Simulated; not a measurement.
# Sr2TiO4, r2SCAN +U: a self-consistent calculation at fixed positions

Program: an electronic-structure code (development build), plane waves with its own PAW datasets. The cell matches entry 1517788 of the Crystallography Open Database, at 1.022 times its volume per atom.

## Input

Lengths are in Å, energies in eV and positions fractional. Keys for the starting density, mixing and convergence are left out.

```yaml
crystal:
  lattice:
    - [-1.95580896, 1.95580896, 6.34479736]
    - [1.95580896, -1.95580896, 6.34479736]
    - [1.95580896, 1.95580896, -6.34479736]
  atoms:
    - { symbol: Sr, position: [0.355, 0.355, 0.0] }
    - { symbol: Sr, position: [0.645, 0.645, 0.0] }
    - { symbol: Ti, position: [0.0, 0.0, 0.0] }
    - { symbol: O, position: [0.5, 0.0, 0.5] }
    - { symbol: O, position: [0.0, 0.5, 0.5] }
    - { symbol: O, position: [0.152, 0.152, 0.0] }
    - { symbol: O, position: [0.848, 0.848, 0.0] }
kpoints:
  mp_grid: { grid: [5, 5, 6], shift: [0.5, 0.5, 0.5] }
magnetization:
  spin_polarized: true
scf:
  occupations: { method: gaussian, width: 0.0321 }
hamiltonian:
  pseudopotentials: { kind: paw }
  xc: r2scan
  hubbard:
    projectors: all-electron-ortho-atomic
    sites: [{ species: Ti, l: d, u_eff: 6.13 }]
basis:
  ecutwfc: 500
```

## Result

- Free energy: -11896.7544 eV per cell, -1699.5363 eV per atom (its zero depends on the PAW datasets)
- Energy extrapolated to zero smearing: -11896.7544 eV per cell
- Valence electrons: 56
- k-points at the start of the run: 45
- Spin: collinear, with every site's spin moment under 0.01 μB

Electrons near each atom are the smooth valence density's integral over a sphere (radii in Å: Sr 1.40, Ti 1.40, O 0.95). The spheres may overlap, only waves up to 11 Å⁻¹ are summed, and the values aren't ionic charges.

| Atom | Electrons |
|---|---|
| Sr 1 | 8.06 |
| Sr 2 | 8.06 |
| Ti 3 | 11.98 |
| O 4 | 5.83 |
| O 5 | 5.83 |
| O 6 | 5.72 |
| O 7 | 5.72 |

Eigenvalues of the Hubbard occupation matrices (spin up; spin down):

- Ti 3 3d: 0.14 0.15 0.15 0.28 0.31; 0.14 0.15 0.15 0.28 0.31

Long-wave Fourier components of the smooth valence density, as its integral over the cell times exp(-iG·r), in electrons:

| h k l | d, Å | Re | Im |
|---|---|---|---|
| 1 1 -1 | 6.345 | 14.0 | 0.00 |
| 0 1 0 | 3.738 | 6.98 | 0.00 |
| 0 1 -1 | 3.738 | 6.98 | 0.00 |
| 1 0 0 | 3.738 | 6.98 | 0.00 |
| 1 0 -1 | 3.738 | 6.98 | 0.00 |
| 2 2 -2 | 3.172 | 0.61 | 0.00 |
| 1 2 -2 | 2.872 | 6.26 | 0.00 |
| 1 2 -1 | 2.872 | 6.26 | 0.00 |
| 2 1 -2 | 2.872 | 6.26 | 0.00 |
| 2 1 -1 | 2.872 | 6.26 | 0.00 |
| 0 0 1 | 2.766 | 15.0 | 0.00 |
| 1 -1 0 | 2.766 | 15.0 | 0.00 |
| 0 2 -1 | 2.535 | -6.59 | 0.00 |
| 1 1 0 | 2.535 | -6.59 | 0.00 |

This state isn't known to be the ground state.
